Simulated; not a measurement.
# S2KCr, r2SCAN: a self-consistent calculation at fixed positions

Program: an electronic-structure code (development build), plane waves with its own PAW datasets. The cell is strained, with displaced atoms. It was generated, and needn't be a real material.

## Input

Lengths are in Å, energies in eV and positions fractional. Keys for the starting density, mixing and convergence are left out.

```yaml
crystal:
  lattice:
    - [3.581149, 0.084463, -0.03675]
    - [-1.717427, 2.973511, 0.086945]
    - [-0.12041, -1.856134, 7.176863]
  atoms:
    - { symbol: S, position: [0.399228, 0.488704, 0.84349] }
    - { symbol: S, position: [0.771955, 0.433883, 0.136085] }
    - { symbol: K, position: [0.474789, 0.00564, 0.508962] }
    - { symbol: Cr, position: [0.003399, 0.939804, 0.988966] }
kpoints:
  mp_grid: { grid: [6, 6, 3], shift: [0.5, 0.5, 0.5] }
magnetization:
  spin_polarized: true
scf:
  occupations: { method: fermi_dirac }
hamiltonian:
  pseudopotentials: { kind: paw }
  xc: r2scan
basis:
  ecutwfc: 500
```

## Result

- Free energy: -6739.5225 eV per cell, -1684.8806 eV per atom (its zero depends on the PAW datasets)
- Energy extrapolated to zero smearing: -6739.5219 eV per cell
- Valence electrons: 35
- k-points at the start of the run: 54
- Spin: collinear
- Total spin moment of the cell: about 3.0 μB

Electrons near each atom are the smooth valence density's integral over a sphere (radii in Å: S 1.32, K 1.40, Cr 1.40). The spheres may overlap, only waves up to 11 Å⁻¹ are summed, and the values aren't ionic charges. The spin moments are the program's own, from other spheres that don't overlap.

| Atom | Electrons | Spin moment, μB |
|---|---|---|
| S 1 | 5.76 | 0.00 |
| S 2 | 5.69 | -0.03 |
| K 3 | 7.88 | 0.01 |
| Cr 4 | 14.14 | 2.38 |

Long-wave Fourier components of the smooth valence density, as the integral over the cell of the density times exp(-iG·r), in electrons:

| h k l | d, Å | Re | Im |
|---|---|---|---|
| 0 0 1 | 7.216 | 11.4 | 1.75 |
| 0 0 2 | 3.608 | 14.0 | 0.54 |
| 1 0 0 | 3.112 | 2.53 | 0.08 |
| 1 0 -1 | 3.015 | 10.0 | 3.29 |
| 1 -1 0 | 3.000 | 4.55 | -5.47 |
| 0 1 -1 | 2.964 | 1.50 | 2.33 |
| 0 1 0 | 2.935 | 8.55 | 2.05 |
| 1 -1 1 | 2.872 | 11.0 | -0.16 |
| 1 0 1 | 2.723 | 15.4 | -0.15 |
| 1 -1 -1 | 2.679 | 14.8 | -5.76 |
| 0 1 -2 | 2.582 | 14.2 | 2.53 |
| 1 0 -2 | 2.538 | 1.86 | -0.56 |
| 0 1 1 | 2.526 | 0.72 | 3.16 |
| 1 -1 2 | 2.427 | 1.10 | -0.33 |

This state isn't known to be the ground state.
